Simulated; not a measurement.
# SbIn2, PBEsol: a self-consistent calculation at fixed positions

Program: an electronic-structure code (development build), plane waves with its own PAW datasets. The cell is a known structure type with other elements put in, at an estimated volume. It was generated, and needn't be a real material.

## Input

Lengths are in Å, energies in eV and positions fractional. Keys for the starting density, mixing and convergence are left out.

```yaml
crystal:
  lattice:
    - [0.0, 3.41433, 3.41433]
    - [3.41433, 0.0, 3.41433]
    - [3.41433, 3.41433, 0.0]
  atoms:
    - { symbol: Sb, position: [0.0, 0.0, 0.0] }
    - { symbol: In, position: [0.25, 0.25, 0.25] }
    - { symbol: In, position: [0.75, 0.75, 0.75] }
kpoints:
  mp_grid: { grid: [5, 5, 5], shift: [0.0, 0.0, 0.0] }
magnetization:
  spin_polarized: false
scf:
  occupations: { method: gaussian, width: 0.0352 }
  lower_state_search: "off"
hamiltonian:
  pseudopotentials: { kind: paw }
  xc: pbesol
basis:
  ecutwfc: 420
```

## Result

- Free energy: -17458.0556 eV per cell, -5819.3519 eV per atom (its zero depends on the PAW datasets)
- Energy extrapolated to zero smearing: -17458.0537 eV per cell
- Valence electrons: 41
- k-points at the start of the run: 10
- Spin: not polarised

Electrons near each atom are the smooth valence density's integral over a sphere (radii in Å: Sb 1.40, In 1.40). The spheres may overlap, only waves up to 11 Å⁻¹ are summed, and the values aren't ionic charges.

| Atom | Electrons |
|---|---|
| Sb 1 | 13.22 |
| In 2 | 11.50 |
| In 3 | 11.50 |

Long-wave Fourier components of the smooth valence density, as its integral over the cell times exp(-iG·r), in electrons:

| h k l | d, Å | Re | Im |
|---|---|---|---|
| 0 0 1 | 3.942 | 10.8 | 0.00 |
| 0 1 0 | 3.942 | 10.8 | 0.00 |
| 1 0 0 | 3.942 | 10.8 | 0.00 |
| 1 1 1 | 3.942 | 10.8 | 0.00 |
| 0 1 1 | 3.414 | -6.94 | 0.00 |
| 1 0 1 | 3.414 | -6.94 | 0.00 |
| 1 1 0 | 3.414 | -6.94 | 0.00 |
| 0 1 -1 | 2.414 | 19.3 | 0.00 |
| 1 0 -1 | 2.414 | 19.3 | 0.00 |
| 1 1 2 | 2.414 | 19.3 | 0.00 |
| 1 2 1 | 2.414 | 19.3 | 0.00 |
| 1 -1 0 | 2.414 | 19.3 | 0.00 |
| 2 1 1 | 2.414 | 19.3 | 0.00 |
| 0 1 2 | 2.059 | 5.99 | 0.00 |

This state isn't known to be the ground state.
